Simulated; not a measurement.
# Si2Re2Mg, HSE06: a self-consistent calculation at fixed positions

Program: an electronic-structure code (development build), plane waves with its own PAW datasets. The cell is a known structure type with other elements put in, at an estimated volume. It was generated, and needn't be a real material.

## Input

Lengths are in Å, energies in eV and positions fractional. Keys for the starting density, mixing and convergence are left out.

```yaml
crystal:
  lattice:
    - [3.656254, 0.0, 0.0]
    - [-1.828127, 3.166411, 0.0]
    - [0.0, 0.0, 6.298024]
  atoms:
    - { symbol: Si, position: [0.33333, 0.66667, 0.3773] }
    - { symbol: Si, position: [0.66667, 0.33333, 0.6227] }
    - { symbol: Re, position: [0.33333, 0.66667, 0.7346] }
    - { symbol: Re, position: [0.66667, 0.33333, 0.2654] }
    - { symbol: Mg, position: [0.0, 0.0, 0.0] }
kpoints:
  mp_grid: { grid: [4, 4, 2], shift: [0, 0, 0] }
magnetization:
  spin_polarized: false
scf:
  occupations: { method: fermi_dirac }
hamiltonian:
  pseudopotentials: { kind: paw }
  xc: hse06
basis:
  ecutwfc: 420
```

## Result

The hybrid ran on the mesh above. Its free energy and density were then corrected to a 6×6×3 mesh, by adding the change that a PBE run showed between the two meshes.

- Free energy: -24929.1083 eV per cell, -4985.8217 eV per atom (its zero depends on the PAW datasets)
- Valence electrons: 48
- k-points at the start of the run: 8
- Spin: not polarised

Electrons near each atom are the smooth valence density's integral over a sphere (radii in Å: Si 1.40, Re 1.40, Mg 1.40). The spheres may overlap, only waves up to 11 Å⁻¹ are summed, and the values aren't ionic charges.

| Atom | Electrons |
|---|---|
| Si 1 | 4.90 |
| Si 2 | 4.90 |
| Re 3 | 14.45 |
| Re 4 | 14.45 |
| Mg 5 | 9.35 |

Long-wave Fourier components of the smooth valence density, as its integral over the cell times exp(-iG·r), in electrons:

| h k l | d, Å | Re | Im |
|---|---|---|---|
| 0 0 1 | 6.298 | 2.09 | 0.00 |
| 0 1 0 | 3.166 | -2.83 | 0.00 |
| 1 0 0 | 3.166 | -2.83 | 0.00 |
| 1 -1 0 | 3.166 | -2.83 | 0.00 |
| 0 0 2 | 3.149 | -9.86 | 0.00 |
| 0 1 1 | 2.829 | -3.90 | 0.00 |
| 0 1 -1 | 2.829 | 20.6 | 0.00 |
| 1 0 1 | 2.829 | 20.6 | 0.00 |
| 1 0 -1 | 2.829 | -3.90 | 0.00 |
| 1 -1 1 | 2.829 | -3.90 | 0.00 |
| 1 -1 -1 | 2.829 | 20.6 | 0.00 |
| 0 1 2 | 2.233 | 13.1 | 0.00 |
| 0 1 -2 | 2.233 | 10.0 | 0.00 |
| 1 0 2 | 2.233 | 10.0 | 0.00 |

This state isn't known to be the ground state.
